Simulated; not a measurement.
# Rh3CaB2, PBE: a self-consistent calculation at fixed positions

Program: an electronic-structure code (development build), plane waves with its own PAW datasets. The cell is strained, with displaced atoms. It was generated, and needn't be a real material.

## Input

Lengths are in Å, energies in eV and positions fractional. Keys for the starting density, mixing and convergence are left out.

```yaml
crystal:
  lattice:
    - [5.546143, 0.028231, -0.036371]
    - [-2.748623, 4.942589, -0.017623]
    - [-0.019126, -0.021743, 2.906694]
  atoms:
    - { symbol: Rh, position: [0.508737, 0.001208, 0.996312] }
    - { symbol: Rh, position: [0.506948, 0.495225, 0.997446] }
    - { symbol: Rh, position: [0.99758, 0.490308, 0.002657] }
    - { symbol: Ca, position: [0.984511, 0.993619, 0.487735] }
    - { symbol: B, position: [0.332954, 0.657553, 0.505465] }
    - { symbol: B, position: [0.66296, 0.322955, 0.513155] }
kpoints:
  mp_grid: { grid: [4, 4, 6], shift: [0.0, 0.0, 0.0] }
magnetization:
  spin_polarized: false
scf:
  occupations: { method: fermi_dirac, width: 0.0177 }
  lower_state_search: "off"
hamiltonian:
  pseudopotentials: { kind: paw }
  xc: pbe
basis:
  ecutwfc: 420
```

## Result

- Free energy: -21340.9587 eV per cell, -3556.8265 eV per atom (its zero depends on the PAW datasets)
- Energy extrapolated to zero smearing: -21340.9579 eV per cell
- Valence electrons: 67
- k-points at the start of the run: 52
- Spin: not polarised

Electrons near each atom are the smooth valence density's integral over a sphere (radii in Å: Rh 1.40, Ca 1.40, B 1.15). The spheres may overlap, only waves up to 11 Å⁻¹ are summed, and the values aren't ionic charges.

| Atom | Electrons |
|---|---|
| Rh 1 | 16.56 |
| Rh 2 | 16.63 |
| Rh 3 | 16.59 |
| Ca 4 | 8.57 |
| B 5 | 3.01 |
| B 6 | 3.14 |

Long-wave Fourier components of the smooth valence density, as its integral over the cell times exp(-iG·r), in electrons:

| h k l | d, Å | Re | Im |
|---|---|---|---|
| 0 1 0 | 4.956 | -8.65 | -1.23 |
| 1 0 0 | 4.860 | -8.68 | 2.34 |
| 1 -1 0 | 4.819 | -8.60 | 0.82 |
| 0 0 1 | 2.906 | 23.1 | -0.02 |
| 1 1 0 | 2.851 | -2.59 | 0.66 |
| 1 -2 0 | 2.826 | -2.59 | 0.21 |
| 2 -1 0 | 2.773 | -2.62 | 1.20 |
| 0 1 -1 | 2.523 | -12.9 | -0.80 |
| 1 0 -1 | 2.515 | -12.7 | 1.53 |
| 1 -1 -1 | 2.493 | -12.8 | 0.22 |
| 0 1 1 | 2.491 | -12.6 | -1.22 |
| 1 -1 1 | 2.484 | -12.6 | -0.47 |
| 0 2 0 | 2.478 | 30.1 | 1.72 |
| 1 0 1 | 2.474 | -12.6 | -0.35 |

This state isn't known to be the ground state.
